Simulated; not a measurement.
# K2Al2F8, r2SCAN: a self-consistent calculation at fixed positions

Program: an electronic-structure code (development build), plane waves with its own PAW datasets. The cell is strained, with displaced atoms. It was generated, and needn't be a real material.

## Input

Lengths are in Å, energies in eV and positions fractional. Keys for the starting density, mixing and convergence are left out.

```yaml
crystal:
  lattice:
    - [5.065224, 0.147196, -0.051462]
    - [0.147196, 4.951248, -0.042339]
    - [-0.062826, -0.051688, 6.349968]
  atoms:
    - { symbol: K, position: [0.969845, 0.501307, 0.471692] }
    - { symbol: K, position: [0.488066, 0.012837, 0.501016] }
    - { symbol: Al, position: [0.039403, 0.963582, 0.993671] }
    - { symbol: Al, position: [0.489847, 0.497342, 0.99635] }
    - { symbol: F, position: [0.021426, 0.98196, 0.270794] }
    - { symbol: F, position: [0.518018, 0.489239, 0.688639] }
    - { symbol: F, position: [0.01654, 0.997119, 0.723033] }
    - { symbol: F, position: [0.504776, 0.460714, 0.263408] }
    - { symbol: F, position: [0.291091, 0.798513, 0.963168] }
    - { symbol: F, position: [0.216244, 0.303568, 0.004348] }
    - { symbol: F, position: [0.722546, 0.215581, 0.018961] }
    - { symbol: F, position: [0.787157, 0.677778, 0.018289] }
kpoints:
  mp_grid: { grid: [4, 4, 3], shift: [0.5, 0.5, 0.0] }
magnetization:
  spin_polarized: false
scf:
  occupations: { method: cold, width: 0.1631 }
  lower_state_search: "off"
hamiltonian:
  pseudopotentials: { kind: paw }
  xc: r2scan
basis:
  ecutwfc: 500
```

## Result

- Free energy: -10661.9414 eV per cell, -888.4951 eV per atom (its zero depends on the PAW datasets)
- Energy extrapolated to zero smearing: -10661.9414 eV per cell
- Valence electrons: 80
- k-points at the start of the run: 24
- Spin: not polarised

Electrons near each atom are the smooth valence density's integral over a sphere (radii in Å: K 1.40, Al 1.40, F 0.96). The spheres may overlap, only waves up to 11 Å⁻¹ are summed, and the values aren't ionic charges.

| Atom | Electrons |
|---|---|
| K 1 | 7.81 |
| K 2 | 7.82 |
| Al 3 | 5.72 |
| Al 4 | 5.16 |
| F 5 | 6.80 |
| F 6 | 6.75 |
| F 7 | 6.81 |
| F 8 | 6.83 |
| F 9 | 6.98 |
| F 10 | 6.85 |
| F 11 | 6.85 |
| F 12 | 6.83 |

Long-wave Fourier components of the smooth valence density, as the integral over the cell of the density times exp(-iG·r), in electrons:

| h k l | d, Å | Re | Im |
|---|---|---|---|
| 0 0 1 | 6.348 | 10.1 | -1.91 |
| 1 0 0 | 5.058 | -0.12 | -0.06 |
| 0 1 0 | 4.944 | -1.60 | -1.96 |
| 1 0 -1 | 3.994 | -0.85 | 0.29 |
| 0 1 -1 | 3.931 | 1.39 | -1.91 |
| 1 0 1 | 3.919 | 3.46 | -1.81 |
| 0 1 1 | 3.871 | -2.81 | 2.18 |
| 1 1 0 | 3.644 | 12.7 | -2.07 |
| 1 -1 0 | 3.437 | 11.1 | -7.83 |
| 1 1 -1 | 3.196 | 3.32 | -2.14 |
| 0 0 2 | 3.174 | 12.3 | -2.06 |
| 1 1 1 | 3.126 | 8.11 | 1.55 |
| 1 -1 -1 | 3.025 | 6.28 | 2.30 |
| 1 -1 1 | 3.019 | 2.90 | 1.20 |

This state isn't known to be the ground state.
